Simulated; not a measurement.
# HgO2K2, r2SCAN: a self-consistent calculation at fixed positions

Program: an electronic-structure code (development build), plane waves with its own PAW datasets. The cell is a slab in vacuum. It was generated, and needn't be a real material.

## Input

Lengths are in Å, energies in eV and positions fractional. Keys for the starting density, mixing and convergence are left out.

```yaml
crystal:
  lattice:
    - [7.544432, 0.0, 0.0]
    - [-1.019762, -3.794119, 0.0]
    - [0.0, 0.0, 11.358297]
  atoms:
    - { symbol: Hg, position: [0.072321, 0.033712, 0.164606] }
    - { symbol: O, position: [0.820652, 0.918117, 0.210117] }
    - { symbol: O, position: [0.333383, 0.171404, 0.120166] }
    - { symbol: K, position: [0.459024, 0.748709, 0.275857] }
    - { symbol: K, position: [0.684937, 0.339779, 0.062145] }
kpoints:
  mp_grid: { grid: [3, 5, 1], shift: [0.0, 0.5, 0.0] }
magnetization:
  spin_polarized: false
scf:
  occupations: { method: fermi_dirac, width: 0.074 }
  lower_state_search: "off"
hamiltonian:
  pseudopotentials: { kind: paw }
  xc: r2scan
basis:
  ecutwfc: 500
```

## Result

- Free energy: -18048.9894 eV per cell, -3609.7979 eV per atom (its zero depends on the PAW datasets)
- Energy extrapolated to zero smearing: -18048.9894 eV per cell
- Valence electrons: 50
- k-points at the start of the run: 8
- Spin: not polarised

Electrons near each atom are the smooth valence density's integral over a sphere (radii in Å: Hg 1.40, O 0.95, K 1.40). The spheres may overlap, only waves up to 11 Å⁻¹ are summed, and the values aren't ionic charges.

| Atom | Electrons |
|---|---|
| Hg 1 | 18.96 |
| O 2 | 5.63 |
| O 3 | 5.59 |
| K 4 | 7.83 |
| K 5 | 7.84 |

Long-wave Fourier components of the smooth valence density, as its integral over the cell times exp(-iG·r), in electrons:

| h k l | d, Å | Re | Im |
|---|---|---|---|
| 0 0 1 | 11.358 | 22.3 | -38.2 |
| 1 0 0 | 7.286 | 5.36 | -2.64 |
| 1 0 1 | 6.133 | 0.73 | -5.68 |
| 1 0 -1 | 6.133 | 8.92 | 5.85 |
| 0 0 2 | 5.679 | -14.8 | -26.7 |
| 1 0 2 | 4.479 | -8.52 | -6.50 |
| 1 0 -2 | 4.479 | -1.16 | 15.4 |
| 0 1 0 | 3.794 | 18.0 | -4.15 |
| 1 -1 0 | 3.792 | 16.3 | -4.09 |
| 0 0 3 | 3.786 | -16.2 | -0.99 |
| 2 0 0 | 3.643 | 3.95 | -4.07 |
| 0 1 1 | 3.599 | 7.72 | -26.2 |
| 0 1 -1 | 3.599 | 6.33 | 6.90 |
| 1 -1 1 | 3.597 | 7.87 | -24.5 |

This state isn't known to be the ground state.
